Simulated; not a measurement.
# Sr2Cu3S2O2, PBE: a self-consistent calculation at fixed positions

Program: an electronic-structure code (development build), plane waves with its own PAW datasets. The cell is strained, with displaced atoms. It was generated, and needn't be a real material.

## Input

Lengths are in Å, energies in eV and positions fractional. Keys for the starting density, mixing and convergence are left out.

```yaml
crystal:
  lattice:
    - [0.007072, 3.924128, 0.007892]
    - [3.953058, 0.007072, -0.013728]
    - [2.011964, 1.947262, -9.080576]
  atoms:
    - { symbol: Sr, position: [0.586757, 0.626443, 0.808827] }
    - { symbol: Sr, position: [0.418974, 0.434891, 0.178522] }
    - { symbol: Cu, position: [0.990863, 0.995571, 0.004572] }
    - { symbol: S, position: [0.185245, 0.15713, 0.658318] }
    - { symbol: S, position: [0.83799, 0.8418, 0.340814] }
    - { symbol: Cu, position: [0.271305, 0.736018, 0.494722] }
    - { symbol: Cu, position: [0.746506, 0.301666, 0.496651] }
    - { symbol: O, position: [0.985153, 0.528216, 0.99159] }
    - { symbol: O, position: [0.511999, 0.997479, 0.991232] }
kpoints:
  mp_grid: { grid: [5, 5, 2], shift: [0.5, 0.0, 0.5] }
magnetization:
  spin_polarized: false
scf:
  occupations: { method: fermi_dirac }
  lower_state_search: "off"
hamiltonian:
  pseudopotentials: { kind: paw }
  xc: pbe
basis:
  ecutwfc: 420
```

## Result

- Free energy: -29909.6450 eV per cell, -3323.2939 eV per atom (its zero depends on the PAW datasets)
- Energy extrapolated to zero smearing: -29909.6197 eV per cell
- Valence electrons: 101
- k-points at the start of the run: 25
- Spin: not polarised

Electrons near each atom are the smooth valence density's integral over a sphere (radii in Å: Sr 1.40, Cu 1.40, S 1.32, O 0.95). The spheres may overlap, only waves up to 11 Å⁻¹ are summed, and the values aren't ionic charges.

| Atom | Electrons |
|---|---|
| Sr 1 | 8.12 |
| Sr 2 | 8.12 |
| Cu 3 | 19.10 |
| S 4 | 5.44 |
| S 5 | 5.45 |
| Cu 6 | 18.63 |
| Cu 7 | 18.64 |
| O 8 | 5.68 |
| O 9 | 5.68 |

Long-wave Fourier components of the smooth valence density, as its integral over the cell times exp(-iG·r), in electrons:

| h k l | d, Å | Re | Im |
|---|---|---|---|
| 0 0 1 | 9.077 | -5.50 | -0.60 |
| 0 0 2 | 4.539 | 48.0 | 1.27 |
| 0 1 1 | 3.868 | 15.6 | 1.96 |
| 0 1 0 | 3.857 | 3.80 | 4.14 |
| 1 0 0 | 3.839 | 6.40 | 1.84 |
| 1 0 1 | 3.832 | 12.1 | 0.77 |
| 0 1 2 | 3.320 | 3.86 | 0.66 |
| 0 1 -1 | 3.299 | 16.9 | 0.43 |
| 1 0 -1 | 3.299 | 12.7 | 2.33 |
| 1 0 2 | 3.286 | 9.13 | 1.32 |
| 0 0 3 | 3.026 | -9.19 | -3.20 |
| 1 1 1 | 2.790 | -9.26 | 3.30 |
| 1 -1 0 | 2.780 | -8.51 | -0.94 |
| 0 1 3 | 2.683 | 30.3 | -0.76 |

This state isn't known to be the ground state.
